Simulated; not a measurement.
# Nd4Ni2O8, PBE: a self-consistent calculation at fixed positions

Program: an electronic-structure code (development build), plane waves with its own PAW datasets. The cell is a known structure type with other elements put in, then strained and with its atoms displaced. It was generated, and needn't be a real material.

## Input

Lengths are in Å, energies in eV and positions fractional. Keys for the starting density, mixing and convergence are left out.

```yaml
crystal:
  lattice:
    - [-5.195694, -0.127916, 0.131297]
    - [-0.128733, -5.606727, -0.050594]
    - [2.446869, 0.121767, 6.087814]
  atoms:
    - { symbol: Nd, position: [0.317639, 0.018488, 0.705406] }
    - { symbol: Nd, position: [0.824058, 0.46201, 0.719568] }
    - { symbol: Nd, position: [0.657784, 0.968254, 0.25664] }
    - { symbol: Nd, position: [0.091284, 0.504284, 0.247248] }
    - { symbol: Ni, position: [0.002412, 0.017951, 0.026521] }
    - { symbol: Ni, position: [0.532734, 0.538588, 0.998237] }
    - { symbol: O, position: [0.696831, 0.757281, 0.944481] }
    - { symbol: O, position: [0.77569, 0.256228, 0.062875] }
    - { symbol: O, position: [0.278652, 0.289624, 0.048522] }
    - { symbol: O, position: [0.245223, 0.771534, 0.957395] }
    - { symbol: O, position: [0.180547, 0.916857, 0.370312] }
    - { symbol: O, position: [0.673684, 0.525602, 0.345915] }
    - { symbol: O, position: [0.803864, 0.042197, 0.603473] }
    - { symbol: O, position: [0.33368, 0.48193, 0.612153] }
kpoints:
  mp_grid: { grid: [4, 3, 3], shift: [0.5, 0.0, 0.0] }
magnetization:
  spin_polarized: false
scf:
  occupations: { method: fermi_dirac }
  lower_state_search: "off"
hamiltonian:
  pseudopotentials: { kind: paw }
  xc: pbe
basis:
  ecutwfc: 420
```

## Result

- Free energy: -45548.9800 eV per cell, -3253.4986 eV per atom (its zero depends on the PAW datasets)
- Energy extrapolated to zero smearing: -45547.9505 eV per cell
- Valence electrons: 140
- k-points at the start of the run: 18
- Spin: not polarised

Electrons near each atom are the smooth valence density's integral over a sphere (radii in Å: Nd 1.40, Ni 1.38, O 0.95). The spheres may overlap, only waves up to 11 Å⁻¹ are summed, and the values aren't ionic charges.

| Atom | Electrons |
|---|---|
| Nd 1 | 11.62 |
| Nd 2 | 11.59 |
| Nd 3 | 11.69 |
| Nd 4 | 11.78 |
| Ni 5 | 18.19 |
| Ni 6 | 19.04 |
| O 7 | 5.86 |
| O 8 | 5.80 |
| O 9 | 5.67 |
| O 10 | 5.69 |
| O 11 | 5.66 |
| O 12 | 5.61 |
| O 13 | 5.63 |
| O 14 | 5.59 |

Long-wave Fourier components of the smooth valence density, as its integral over the cell times exp(-iG·r), in electrons:

| h k l | d, Å | Re | Im |
|---|---|---|---|
| 0 0 1 | 6.147 | 32.9 | -5.38 |
| 0 1 0 | 5.601 | -1.05 | 2.44 |
| 1 0 0 | 4.867 | 0.83 | 5.83 |
| 1 0 -1 | 4.695 | -3.62 | 9.04 |
| 0 1 -1 | 4.182 | -3.92 | 3.20 |
| 0 1 1 | 4.099 | 0.09 | 0.99 |
| 1 1 0 | 3.744 | 20.4 | -12.7 |
| 1 1 -1 | 3.693 | 8.04 | -10.2 |
| 1 -1 0 | 3.608 | 17.3 | 1.81 |
| 1 -1 -1 | 3.510 | 14.0 | 4.57 |
| 1 0 1 | 3.297 | 2.23 | -2.53 |
| 1 0 -2 | 3.139 | -2.45 | 3.49 |
| 0 0 2 | 3.073 | 15.6 | -10.6 |
| 1 1 1 | 2.860 | 29.2 | -6.32 |

This state isn't known to be the ground state.
